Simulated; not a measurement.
# Si2Os2Ho, PBE: a self-consistent calculation at fixed positions

Program: an electronic-structure code (development build), plane waves with its own PAW datasets. The cell is strained, with displaced atoms. It was generated, and needn't be a real material.

## Input

Lengths are in Å, energies in eV and positions fractional. Keys for the starting density, mixing and convergence are left out.

```yaml
crystal:
  lattice:
    - [0.000278, 4.044242, 0.000664]
    - [4.039857, 0.000278, 0.001149]
    - [2.018722, 2.021483, -4.739681]
  atoms:
    - { symbol: Si, position: [0.360036, 0.405969, 0.227983] }
    - { symbol: Si, position: [0.62828, 0.629823, 0.783087] }
    - { symbol: Os, position: [0.709671, 0.228318, 0.555409], spin: 2.0 }
    - { symbol: Os, position: [0.203695, 0.726334, 0.497796], spin: 2.0 }
    - { symbol: Ho, position: [0.067728, 0.003965, 0.998875], spin: 4.0 }
kpoints:
  mp_grid: { grid: [5, 5, 4], shift: [0.0, 0.5, 0.0] }
magnetization:
  spin_polarized: true
scf:
  occupations: { method: gaussian, width: 0.0232 }
hamiltonian:
  pseudopotentials: { kind: paw }
  xc: pbe
basis:
  ecutwfc: 420
```

## Result

- Free energy: -35361.0027 eV per cell, -7072.2005 eV per atom (its zero depends on the PAW datasets)
- Energy extrapolated to zero smearing: -35361.0021 eV per cell
- Valence electrons: 61
- k-points at the start of the run: 51
- Spin: collinear
- Total spin moment of the cell: about 3.8 μB

Electrons near each atom are the smooth valence density's integral over a sphere (radii in Å: Si 1.40, Os 1.40, Ho 1.40). The spheres may overlap, only waves up to 11 Å⁻¹ are summed, and the values aren't ionic charges. The spin moments are the program's own, from other spheres that don't overlap.

| Atom | Electrons | Spin moment, μB |
|---|---|---|
| Si 1 | 4.28 | 0.00 |
| Si 2 | 4.71 | 0.00 |
| Os 3 | 15.27 | 0.01 |
| Os 4 | 15.29 | 0.01 |
| Ho 5 | 19.09 | 3.73 |

Long-wave Fourier components of the smooth valence density, as its integral over the cell times exp(-iG·r), in electrons:

| h k l | d, Å | Re | Im |
|---|---|---|---|
| 0 0 1 | 4.741 | -6.55 | 4.26 |
| 1 0 0 | 3.720 | 12.0 | -6.37 |
| 1 0 1 | 3.720 | 6.59 | -6.78 |
| 0 1 0 | 3.717 | 12.6 | -0.07 |
| 0 1 1 | 3.716 | 16.8 | 0.02 |
| 1 1 1 | 2.858 | -2.74 | -10.1 |
| 1 -1 0 | 2.858 | -3.28 | -7.05 |
| 1 0 -1 | 2.491 | 13.4 | -3.81 |
| 0 1 -1 | 2.490 | 9.75 | -1.21 |
| 1 0 2 | 2.490 | 16.5 | -5.02 |
| 0 1 2 | 2.489 | 6.97 | 0.75 |
| 1 1 0 | 2.449 | 23.3 | 0.79 |
| 1 -1 1 | 2.448 | 24.8 | -4.87 |
| 1 -1 -1 | 2.447 | 23.8 | -0.46 |

This state isn't known to be the ground state. An open f shell has many self-consistent states, and a run often ends in a higher one.
